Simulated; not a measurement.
# Hg7O4Cl4, BLYP: a self-consistent calculation at fixed positions

Program: an electronic-structure code (development build), plane waves with its own PAW datasets. The cell is a crystal's, with a point defect. It was generated, and needn't be a real material.

## Input

Lengths are in Å, energies in eV and positions fractional. Keys for the starting density, mixing and convergence are left out.

```yaml
crystal:
  lattice:
    - [-0.00126, 6.005582, 0.010524]
    - [6.077416, -3.004066, 0.00633]
    - [2.569004, -0.016796, -9.248986]
  atoms:
    - { symbol: Hg, position: [0.480257, 0.483308, 0.976677] }
    - { symbol: Hg, position: [0.574723, 0.007552, 0.731853] }
    - { symbol: Hg, position: [0.429576, 0.005533, 0.23518] }
    - { symbol: Hg, position: [0.161151, 0.892341, 0.892469] }
    - { symbol: Hg, position: [0.241746, 0.104213, 0.622899] }
    - { symbol: Hg, position: [0.859037, 0.100279, 0.104588] }
    - { symbol: Hg, position: [0.752551, 0.901751, 0.385625] }
    - { symbol: O, position: [0.270726, 0.171104, 0.048764] }
    - { symbol: O, position: [0.104202, 0.864244, 0.436089] }
    - { symbol: O, position: [0.754379, 0.814179, 0.955175] }
    - { symbol: O, position: [0.908862, 0.164871, 0.554347] }
    - { symbol: Cl, position: [0.464718, 0.366038, 0.356937] }
    - { symbol: Cl, position: [0.082963, 0.594295, 0.145841] }
    - { symbol: Cl, position: [0.512566, 0.595348, 0.654679] }
    - { symbol: Cl, position: [0.93277, 0.383298, 0.874556] }
kpoints:
  mp_grid: { grid: [4, 3, 2], shift: [0.0, 0.5, 0.0] }
magnetization:
  spin_polarized: false
scf:
  occupations: { method: methfessel_paxton, width: 0.1758 }
  lower_state_search: "off"
hamiltonian:
  pseudopotentials: { kind: paw }
  xc: blyp
total_charge: -1
basis:
  ecutwfc: 420
```

## Result

- Free energy: -103485.8026 eV per cell, -6899.0535 eV per atom (its zero depends on the PAW datasets)
- Energy extrapolated to zero smearing: -103485.7961 eV per cell
- Valence electrons: 193
- k-points at the start of the run: 14
- Spin: not polarised

Electrons near each atom are the smooth valence density's integral over a sphere (radii in Å: Hg 1.40, O 0.95, Cl 1.28). The spheres may overlap, only waves up to 11 Å⁻¹ are summed, and the values aren't ionic charges.

| Atom | Electrons |
|---|---|
| Hg 1 | 18.89 |
| Hg 2 | 18.61 |
| Hg 3 | 18.58 |
| Hg 4 | 18.62 |
| Hg 5 | 18.63 |
| Hg 6 | 18.64 |
| Hg 7 | 18.54 |
| O 8 | 5.69 |
| O 9 | 5.38 |
| O 10 | 5.54 |
| O 11 | 5.42 |
| Cl 12 | 6.15 |
| Cl 13 | 6.18 |
| Cl 14 | 6.18 |
| Cl 15 | 6.24 |

Long-wave Fourier components of the smooth valence density, as its integral over the cell times exp(-iG·r), in electrons:

| h k l | d, Å | Re | Im |
|---|---|---|---|
| 0 0 1 | 9.254 | 21.2 | 2.97 |
| 0 1 0 | 5.858 | 66.1 | -5.16 |
| 0 1 1 | 5.679 | -17.3 | -3.47 |
| 1 0 0 | 5.346 | -18.9 | -4.48 |
| 1 -1 0 | 5.343 | 14.4 | 0.03 |
| 1 -1 -1 | 4.899 | -14.4 | -4.03 |
| 1 0 1 | 4.886 | 16.5 | -7.16 |
| 0 0 2 | 4.627 | 6.16 | -1.30 |
| 0 1 -1 | 4.445 | -17.7 | 2.67 |
| 1 0 -1 | 4.409 | -12.0 | -0.96 |
| 1 -1 1 | 4.397 | 9.37 | 0.44 |
| 0 1 2 | 4.217 | -60.4 | -10.3 |
| 1 -1 -2 | 3.735 | 34.2 | -4.44 |
| 1 0 2 | 3.723 | 13.6 | 0.76 |

This state isn't known to be the ground state.
